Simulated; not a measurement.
# ZnCdGaCuS4, r2SCAN: a self-consistent calculation at fixed positions

Program: an electronic-structure code (development build), plane waves with its own PAW datasets. The cell is a crystal's, with a point defect. It was generated, and needn't be a real material.

## Input

Lengths are in Å, energies in eV and positions fractional. Keys for the starting density, mixing and convergence are left out.

```yaml
crystal:
  lattice:
    - [0.042654, 5.398005, 0.022693]
    - [5.298074, 0.042654, -0.028236]
    - [2.698237, 2.697928, -5.487291]
  atoms:
    - { symbol: Zn, position: [0.755902, 0.258079, 0.505268] }
    - { symbol: Cd, position: [0.252941, 0.758658, 0.505031] }
    - { symbol: Ga, position: [0.024115, 0.998167, 0.981684] }
    - { symbol: Cu, position: [0.488462, 0.481441, 0.0156] }
    - { symbol: S, position: [0.633595, 0.633671, 0.254199] }
    - { symbol: S, position: [0.363924, 0.894653, 0.743818] }
    - { symbol: S, position: [0.130217, 0.107451, 0.250006] }
    - { symbol: S, position: [0.879922, 0.367062, 0.748327] }
kpoints:
  mp_grid: { grid: [4, 4, 4], shift: [0.0, 0.0, 0.5] }
magnetization:
  spin_polarized: false
scf:
  occupations: { method: fermi_dirac }
  lower_state_search: "off"
hamiltonian:
  pseudopotentials: { kind: paw }
  xc: r2scan
basis:
  ecutwfc: 500
```

## Result

- Free energy: -25643.6142 eV per cell, -3205.4518 eV per atom (its zero depends on the PAW datasets)
- Energy extrapolated to zero smearing: -25643.6142 eV per cell
- Valence electrons: 88
- k-points at the start of the run: 32
- Spin: not polarised

Electrons near each atom are the smooth valence density's integral over a sphere (radii in Å: Zn 1.40, Cd 1.40, Ga 1.40, Cu 1.40, S 1.32). The spheres may overlap, only waves up to 11 Å⁻¹ are summed, and the values aren't ionic charges.

| Atom | Electrons |
|---|---|
| Zn 1 | 11.47 |
| Cd 2 | 19.27 |
| Ga 3 | 12.37 |
| Cu 4 | 18.54 |
| S 5 | 5.50 |
| S 6 | 5.66 |
| S 7 | 5.58 |
| S 8 | 5.53 |

Long-wave Fourier components of the smooth valence density, as its integral over the cell times exp(-iG·r), in electrons:

| h k l | d, Å | Re | Im |
|---|---|---|---|
| 0 0 1 | 5.484 | 0.27 | 0.44 |
| 1 0 0 | 4.859 | -5.68 | -9.76 |
| 1 0 1 | 4.827 | -5.41 | 6.94 |
| 0 1 1 | 4.790 | -5.66 | -5.65 |
| 0 1 0 | 4.751 | -4.54 | 4.68 |
| 1 1 1 | 3.811 | 1.42 | 4.21 |
| 1 -1 0 | 3.751 | 1.21 | -3.92 |
| 1 1 2 | 3.132 | 46.3 | 8.91 |
| 1 1 0 | 3.127 | 45.9 | -11.6 |
| 1 -1 -1 | 3.115 | 46.1 | 10.9 |
| 1 -1 1 | 3.077 | 45.9 | -13.6 |
| 1 0 -1 | 3.039 | -6.17 | 0.06 |
| 0 1 2 | 3.024 | -5.96 | 8.20 |
| 1 0 2 | 3.015 | -6.27 | -2.41 |

This state isn't known to be the ground state.
